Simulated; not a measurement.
# Rh3GeCe, PBE: a self-consistent calculation at fixed positions

Program: an electronic-structure code (development build), plane waves with its own PAW datasets. The cell is a known structure type with other elements put in, then strained and with its atoms displaced. It was generated, and needn't be a real material.

## Input

Lengths are in Å, energies in eV and positions fractional. Keys for the starting density, mixing and convergence are left out.

```yaml
crystal:
  lattice:
    - [4.49497, 0.012252, 0.048823]
    - [0.012252, 4.460781, -0.067688]
    - [0.048823, -0.067688, 4.67268]
  atoms:
    - { symbol: Rh, position: [0.998583, 0.497231, 0.492883] }
    - { symbol: Rh, position: [0.50151, 0.00429, 0.487396] }
    - { symbol: Rh, position: [0.501842, 0.4721, 0.997458] }
    - { symbol: Ge, position: [0.511931, 0.507355, 0.501432] }
    - { symbol: Ce, position: [0.989115, 0.997213, 0.018826] }
kpoints:
  mp_grid: { grid: [4, 4, 4], shift: [0.0, 0.5, 0.5] }
magnetization:
  spin_polarized: false
scf:
  occupations: { method: fermi_dirac }
  lower_state_search: "off"
hamiltonian:
  pseudopotentials: { kind: paw }
  xc: pbe
basis:
  ecutwfc: 420
```

## Result

- Free energy: -30080.6656 eV per cell, -6016.1331 eV per atom (its zero depends on the PAW datasets)
- Energy extrapolated to zero smearing: -30080.5202 eV per cell
- Valence electrons: 77
- k-points at the start of the run: 32
- Spin: not polarised

Electrons near each atom are the smooth valence density's integral over a sphere (radii in Å: Rh 1.40, Ge 1.40, Ce 1.40). The spheres may overlap, only waves up to 11 Å⁻¹ are summed, and the values aren't ionic charges.

| Atom | Electrons |
|---|---|
| Rh 1 | 16.41 |
| Rh 2 | 16.42 |
| Rh 3 | 16.29 |
| Ge 4 | 14.32 |
| Ce 5 | 9.21 |

Long-wave Fourier components of the smooth valence density, as its integral over the cell times exp(-iG·r), in electrons:

| h k l | d, Å | Re | Im |
|---|---|---|---|
| 0 0 1 | 4.670 | -17.9 | -2.33 |
| 1 0 0 | 4.494 | -17.8 | 1.81 |
| 0 1 0 | 4.459 | -17.5 | -2.34 |
| 0 1 -1 | 3.274 | 3.95 | -0.59 |
| 1 0 1 | 3.274 | 3.75 | -1.00 |
| 1 0 -1 | 3.204 | 3.55 | 0.00 |
| 0 1 1 | 3.178 | 3.81 | -3.12 |
| 1 1 0 | 3.175 | 3.42 | 1.15 |
| 1 -1 0 | 3.156 | 3.42 | -2.21 |
| 1 -1 1 | 2.660 | 23.2 | -0.24 |
| 1 1 -1 | 2.633 | 22.8 | 1.84 |
| 1 1 1 | 2.618 | 22.8 | 3.81 |
| 1 -1 -1 | 2.572 | 22.0 | -2.19 |
| 0 0 2 | 2.335 | 35.5 | 1.54 |

This state isn't known to be the ground state.
